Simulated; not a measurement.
# Tl2Ca2, a composed functional: a self-consistent calculation at fixed positions

Program: an electronic-structure code (development build), plane waves with its own PAW datasets. The cell is a known structure type with other elements put in, at an estimated volume. It was generated, and needn't be a real material.

## Input

Lengths are in Å, energies in eV and positions fractional. Keys for the starting density, mixing and convergence are left out.

```yaml
crystal:
  lattice:
    - [0.0, 3.910145, 3.910145]
    - [3.910145, 0.0, 3.910145]
    - [3.910145, 3.910145, 0.0]
  atoms:
    - { symbol: Tl, position: [0.5, 0.5, 0.5] }
    - { symbol: Tl, position: [0.75, 0.75, 0.75] }
    - { symbol: Ca, position: [0.0, 0.0, 0.0] }
    - { symbol: Ca, position: [0.25, 0.25, 0.25] }
kpoints:
  mp_grid: { grid: [2, 2, 2], shift: [0, 0, 0] }
magnetization:
  spin_polarized: false
scf:
  occupations: { method: fermi_dirac }
hamiltonian:
  pseudopotentials: { kind: paw }
  xc:
    exchange: hjs_pbesol
    correlation: pbesol
    exx: { coeff: 0.294, omega: 0.297 }
basis:
  ecutwfc: 420
```

## Result

The hybrid ran on the mesh above. Its free energy and density were then corrected to a 4×4×4 mesh, by adding the change that a PBEsol run showed between the two meshes.

- Free energy: -26295.0762 eV per cell, -6573.7691 eV per atom (its zero depends on the PAW datasets)
- Valence electrons: 46
- k-points at the start of the run: 3
- Spin: not polarised

Electrons near each atom are the smooth valence density's integral over a sphere (radii in Å: Tl 1.40, Ca 1.40). The spheres may overlap, only waves up to 11 Å⁻¹ are summed, and the values aren't ionic charges.

| Atom | Electrons |
|---|---|
| Tl 1 | 11.31 |
| Tl 2 | 11.31 |
| Ca 3 | 8.37 |
| Ca 4 | 8.37 |

Long-wave Fourier components of the smooth valence density, as its integral over the cell times exp(-iG·r), in electrons:

| h k l | d, Å | Re | Im |
|---|---|---|---|
| 0 1 0 | 4.515 | -2.42 | 2.42 |
| 1 0 0 | 4.515 | -2.42 | 2.42 |
| 0 0 1 | 4.515 | -2.42 | 2.42 |
| 1 1 1 | 4.515 | -2.42 | -2.42 |
| 0 1 -1 | 2.765 | 22.8 | 0.00 |
| 1 0 -1 | 2.765 | 22.8 | 0.00 |
| 1 -1 0 | 2.765 | 22.8 | 0.00 |
| 1 2 1 | 2.765 | 22.8 | 0.00 |
| 2 1 1 | 2.765 | 22.8 | 0.00 |
| 1 1 2 | 2.765 | 22.8 | 0.00 |
| 0 2 1 | 2.358 | -0.56 | -0.56 |
| 1 -1 1 | 2.358 | -0.56 | 0.56 |
| 1 -1 -1 | 2.358 | -0.56 | -0.56 |
| 2 0 1 | 2.358 | -0.56 | -0.56 |

This state isn't known to be the ground state.
